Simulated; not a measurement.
# K2AsF6, PBE: a self-consistent calculation at fixed positions

Program: an electronic-structure code (development build), plane waves with its own PAW datasets. The cell is a known structure type with other elements put in, at an estimated volume. It was generated, and needn't be a real material.

## Input

Lengths are in Å, energies in eV and positions fractional. Keys for the starting density, mixing and convergence are left out.

```yaml
crystal:
  lattice:
    - [2.825229, 4.893438, 0.0]
    - [-2.825229, 4.893438, 0.0]
    - [0.0, 0.0, 4.675201]
  atoms:
    - { symbol: K, position: [0.3333, 0.3334, 0.7] }
    - { symbol: K, position: [0.6667, 0.6666, 0.3] }
    - { symbol: As, position: [0.0, 0.0, 0.0] }
    - { symbol: F, position: [0.148, 0.704, 0.22] }
    - { symbol: F, position: [0.148, 0.148, 0.22] }
    - { symbol: F, position: [0.704, 0.148, 0.22] }
    - { symbol: F, position: [0.852, 0.296, 0.78] }
    - { symbol: F, position: [0.296, 0.852, 0.78] }
    - { symbol: F, position: [0.852, 0.852, 0.78] }
kpoints:
  mp_grid: { grid: [4, 4, 4], shift: [0.0, 0.0, 0.5] }
magnetization:
  spin_polarized: false
scf:
  occupations: { method: fermi_dirac }
  lower_state_search: "off"
hamiltonian:
  pseudopotentials: { kind: paw }
  xc: pbe
basis:
  ecutwfc: 420
```

## Result

- Free energy: -12785.6107 eV per cell, -1420.6234 eV per atom (its zero depends on the PAW datasets)
- Energy extrapolated to zero smearing: -12785.5656 eV per cell
- Valence electrons: 75
- k-points at the start of the run: 20
- Spin: not polarised

Electrons near each atom are the smooth valence density's integral over a sphere (radii in Å: K 1.40, As 1.40, F 0.96). The spheres may overlap, only waves up to 11 Å⁻¹ are summed, and the values aren't ionic charges.

| Atom | Electrons |
|---|---|
| K 1 | 7.82 |
| K 2 | 7.82 |
| As 3 | 16.87 |
| F 4 | 6.78 |
| F 5 | 6.78 |
| F 6 | 6.78 |
| F 7 | 6.78 |
| F 8 | 6.78 |
| F 9 | 6.78 |

Long-wave Fourier components of the smooth valence density, as its integral over the cell times exp(-iG·r), in electrons:

| h k l | d, Å | Re | Im |
|---|---|---|---|
| 0 1 0 | 4.893 | 17.1 | 0.00 |
| 1 0 0 | 4.893 | 17.1 | 0.00 |
| 1 1 0 | 4.893 | 17.1 | 0.00 |
| 0 0 1 | 4.675 | 15.1 | 0.00 |
| 0 1 1 | 3.380 | 16.0 | 0.00 |
| 0 1 -1 | 3.380 | 12.3 | 0.00 |
| 1 0 1 | 3.380 | 16.0 | 0.00 |
| 1 0 -1 | 3.380 | 12.3 | 0.00 |
| 1 1 1 | 3.380 | 12.3 | 0.00 |
| 1 1 -1 | 3.380 | 16.0 | 0.00 |
| 1 2 0 | 2.825 | 9.66 | 0.00 |
| 1 -1 0 | 2.825 | 9.66 | 0.00 |
| 2 1 0 | 2.825 | 9.66 | 0.00 |
| 0 2 0 | 2.447 | -9.07 | 0.00 |

This state isn't known to be the ground state.
